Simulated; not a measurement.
# S8Sn4Ba4Sc, r2SCAN: a self-consistent calculation at fixed positions

Program: an electronic-structure code (development build), plane waves with its own PAW datasets. The cell is a crystal's, with a point defect. It was generated, and needn't be a real material.

## Input

Lengths are in Å, energies in eV and positions fractional. Keys for the starting density, mixing and convergence are left out.

```yaml
crystal:
  lattice:
    - [6.340389, -0.046105, 0.007493]
    - [-0.091982, 12.578602, -0.004754]
    - [-0.790753, 0.003382, 6.466599]
  atoms:
    - { symbol: S, position: [0.125869, 0.119456, 0.254593] }
    - { symbol: S, position: [0.868312, 0.629685, 0.230615] }
    - { symbol: S, position: [0.862322, 0.868206, 0.74619] }
    - { symbol: S, position: [0.162201, 0.368846, 0.795716] }
    - { symbol: S, position: [0.541576, 0.329758, 0.408132] }
    - { symbol: S, position: [0.408251, 0.843619, 0.084739] }
    - { symbol: S, position: [0.40901, 0.669255, 0.617291] }
    - { symbol: S, position: [0.571658, 0.176974, 0.911109] }
    - { symbol: Sn, position: [0.537574, 0.129856, 0.269229] }
    - { symbol: Sn, position: [0.445522, 0.623569, 0.179544] }
    - { symbol: Sn, position: [0.458344, 0.863436, 0.679102] }
    - { symbol: Sn, position: [0.543898, 0.371401, 0.787859] }
    - { symbol: Ba, position: [0.089252, 0.367439, 0.279708] }
    - { symbol: Ba, position: [0.943595, 0.887304, 0.248635] }
    - { symbol: Ba, position: [0.96046, 0.60332, 0.771929] }
    - { symbol: Ba, position: [0.081834, 0.104068, 0.743371] }
    - { symbol: Sc, position: [0.585624, 0.451082, 0.181402] }
kpoints:
  mp_grid: { grid: [3, 2, 3], shift: [0.5, 0.5, 0.5] }
magnetization:
  spin_polarized: false
scf:
  occupations: { method: gaussian, width: 0.1907 }
  lower_state_search: "off"
hamiltonian:
  pseudopotentials: { kind: paw }
  xc: r2scan
basis:
  ecutwfc: 500
```

## Result

- Free energy: -57418.0812 eV per cell, -3377.5342 eV per atom (its zero depends on the PAW datasets)
- Energy extrapolated to zero smearing: -57418.0202 eV per cell
- Valence electrons: 155
- k-points at the start of the run: 9
- Spin: not polarised

Electrons near each atom are the smooth valence density's integral over a sphere (radii in Å: S 1.32, Sn 1.40, Ba 1.40, Sc 1.40). The spheres may overlap, only waves up to 11 Å⁻¹ are summed, and the values aren't ionic charges.

| Atom | Electrons |
|---|---|
| S 1 | 5.34 |
| S 2 | 5.28 |
| S 3 | 5.31 |
| S 4 | 5.36 |
| S 5 | 5.61 |
| S 6 | 5.20 |
| S 7 | 5.26 |
| S 8 | 5.37 |
| Sn 9 | 12.15 |
| Sn 10 | 12.25 |
| Sn 11 | 12.14 |
| Sn 12 | 12.32 |
| Ba 13 | 7.37 |
| Ba 14 | 7.31 |
| Ba 15 | 7.31 |
| Ba 16 | 7.30 |
| Sc 17 | 10.14 |

Long-wave Fourier components of the smooth valence density, as its integral over the cell times exp(-iG·r), in electrons:

| h k l | d, Å | Re | Im |
|---|---|---|---|
| 0 1 0 | 12.578 | -9.71 | -3.92 |
| 0 0 1 | 6.468 | 7.34 | -8.22 |
| 1 0 0 | 6.294 | -32.5 | -1.87 |
| 0 2 0 | 6.289 | -1.80 | 6.26 |
| 0 1 -1 | 5.753 | -2.55 | -6.36 |
| 0 1 1 | 5.750 | -11.8 | 4.16 |
| 1 -1 0 | 5.662 | 9.10 | -7.47 |
| 1 1 0 | 5.596 | 9.11 | 1.11 |
| 1 0 -1 | 4.809 | -7.32 | -3.08 |
| 0 2 -1 | 4.510 | 25.2 | 2.57 |
| 1 -1 -1 | 4.508 | 6.16 | 1.40 |
| 0 2 1 | 4.507 | -18.0 | -10.3 |
| 1 -2 0 | 4.481 | 9.65 | 9.37 |
| 1 1 -1 | 4.476 | 3.04 | 7.46 |

This state isn't known to be the ground state.
